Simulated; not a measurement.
# O3IrHf, r2SCAN: a self-consistent calculation at fixed positions

Program: an electronic-structure code (development build), plane waves with its own PAW datasets. The cell is a known structure type with other elements put in, at an estimated volume. It was generated, and needn't be a real material.

## Input

Lengths are in Å, energies in eV and positions fractional. Keys for the starting density, mixing and convergence are left out.

```yaml
crystal:
  lattice:
    - [3.72252107, 0.0, 0.0]
    - [0.0, 3.72252107, 0.0]
    - [0.0, 0.0, 3.72252107]
  atoms:
    - { symbol: O, position: [0.5, 0.0, 0.0] }
    - { symbol: O, position: [0.0, 0.5, 0.0] }
    - { symbol: O, position: [0.0, 0.0, 0.5] }
    - { symbol: Ir, position: [0.5, 0.5, 0.5] }
    - { symbol: Hf, position: [0.0, 0.0, 0.0] }
kpoints:
  mp_grid: { grid: [5, 5, 5], shift: [0.0, 0.0, 0.0] }
magnetization:
  spin_polarized: false
scf:
  occupations: { method: gaussian, width: 0.0115 }
  lower_state_search: "off"
hamiltonian:
  pseudopotentials: { kind: paw }
  xc: r2scan
basis:
  ecutwfc: 500
```

## Result

- Free energy: -29382.2390 eV per cell, -5876.4478 eV per atom (its zero depends on the PAW datasets)
- Energy extrapolated to zero smearing: -29382.2384 eV per cell
- Valence electrons: 61
- k-points at the start of the run: 10
- Spin: not polarised

Electrons near each atom are the smooth valence density's integral over a sphere (radii in Å: O 0.95, Ir 1.40, Hf 1.40). The spheres may overlap, only waves up to 11 Å⁻¹ are summed, and the values aren't ionic charges.

| Atom | Electrons |
|---|---|
| O 1 | 5.96 |
| O 2 | 5.96 |
| O 3 | 5.96 |
| Ir 4 | 15.41 |
| Hf 5 | 26.43 |

Long-wave Fourier components of the smooth valence density, as its integral over the cell times exp(-iG·r), in electrons:

| h k l | d, Å | Re | Im |
|---|---|---|---|
| 0 0 1 | 3.723 | 12.9 | 0.00 |
| 0 1 0 | 3.723 | 12.9 | 0.00 |
| 1 0 0 | 3.723 | 12.9 | 0.00 |
| 0 1 1 | 2.632 | 20.5 | 0.00 |
| 0 1 -1 | 2.632 | 20.5 | 0.00 |
| 1 0 1 | 2.632 | 20.5 | 0.00 |
| 1 0 -1 | 2.632 | 20.5 | 0.00 |
| 1 1 0 | 2.632 | 20.5 | 0.00 |
| 1 -1 0 | 2.632 | 20.5 | 0.00 |
| 1 1 1 | 2.149 | -3.40 | 0.00 |
| 1 1 -1 | 2.149 | -3.40 | 0.00 |
| 1 -1 1 | 2.149 | -3.40 | 0.00 |
| 1 -1 -1 | 2.149 | -3.40 | 0.00 |
| 0 0 2 | 1.861 | 24.8 | 0.00 |

This state isn't known to be the ground state.
